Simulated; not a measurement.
# LiCs2F6Ga, a composed functional: a self-consistent calculation at fixed positions

Program: an electronic-structure code (development build), plane waves with its own PAW datasets. The cell matches entry 1529579 of the Crystallography Open Database, at 0.993 times its volume per atom.

## Input

Lengths are in Å, energies in eV and positions fractional. Keys for the starting density, mixing and convergence are left out.

```yaml
crystal:
  lattice:
    - [6.23482067, 0.0, 0.0]
    - [-3.11741034, 5.39951035, 0.0]
    - [0.0, 0.0, 5.07445958]
  atoms:
    - { symbol: Li, position: [0.0, 0.0, 0.5] }
    - { symbol: Cs, position: [0.3333, 0.6666, 0.2699] }
    - { symbol: Cs, position: [0.6666, 0.3333, 0.7301] }
    - { symbol: F, position: [0.1388, 0.278, 0.7618] }
    - { symbol: F, position: [0.722, 0.8608, 0.7618] }
    - { symbol: F, position: [0.1392, 0.8612, 0.7618] }
    - { symbol: F, position: [0.278, 0.1388, 0.2382] }
    - { symbol: F, position: [0.8608, 0.722, 0.2382] }
    - { symbol: F, position: [0.8612, 0.1392, 0.2382] }
    - { symbol: Ga, position: [0.0, 0.0, 0.0] }
kpoints:
  mp_grid: { grid: [4, 4, 4], shift: [0.0, 0.0, 0.5] }
magnetization:
  spin_polarized: false
scf:
  occupations: { method: gaussian, width: 0.2305 }
  lower_state_search: "off"
hamiltonian:
  pseudopotentials: { kind: paw }
  xc: { exchange: b88, correlation: vwn5 }
basis:
  ecutwfc: 420
```

## Result

- Free energy: -20478.1626 eV per cell, -2047.8163 eV per atom (its zero depends on the PAW datasets)
- Energy extrapolated to zero smearing: -20478.1626 eV per cell
- Valence electrons: 76
- k-points at the start of the run: 20
- Spin: not polarised

Electrons near each atom are the smooth valence density's integral over a sphere (radii in Å: Li 1.40, Cs 1.40, F 0.96, Ga 1.40). The spheres may overlap, only waves up to 11 Å⁻¹ are summed, and the values aren't ionic charges.

| Atom | Electrons |
|---|---|
| Li 1 | 3.72 |
| Cs 2 | 6.71 |
| Cs 3 | 6.71 |
| F 4 | 6.75 |
| F 5 | 6.75 |
| F 6 | 6.75 |
| F 7 | 6.75 |
| F 8 | 6.75 |
| F 9 | 6.75 |
| Ga 10 | 13.02 |

Long-wave Fourier components of the smooth valence density, as its integral over the cell times exp(-iG·r), in electrons:

| h k l | d, Å | Re | Im |
|---|---|---|---|
| 1 -1 0 | 5.399 | 22.0 | 0.00 |
| 0 1 0 | 5.399 | 22.0 | 0.00 |
| 1 0 0 | 5.399 | 22.0 | 0.00 |
| 0 0 1 | 5.074 | 9.99 | 0.00 |
| 1 -1 1 | 3.698 | 9.94 | 0.00 |
| 1 -1 -1 | 3.698 | 8.55 | 0.00 |
| 0 1 1 | 3.698 | 9.94 | 0.00 |
| 0 1 -1 | 3.698 | 8.55 | 0.00 |
| 1 0 1 | 3.698 | 8.55 | 0.00 |
| 1 0 -1 | 3.698 | 9.94 | 0.00 |
| 2 -1 0 | 3.117 | 9.19 | 0.06 |
| 1 -2 0 | 3.117 | 9.19 | -0.06 |
| 1 1 0 | 3.117 | 9.19 | -0.05 |
| 2 -2 0 | 2.700 | -5.57 | 0.00 |

This state isn't known to be the ground state.
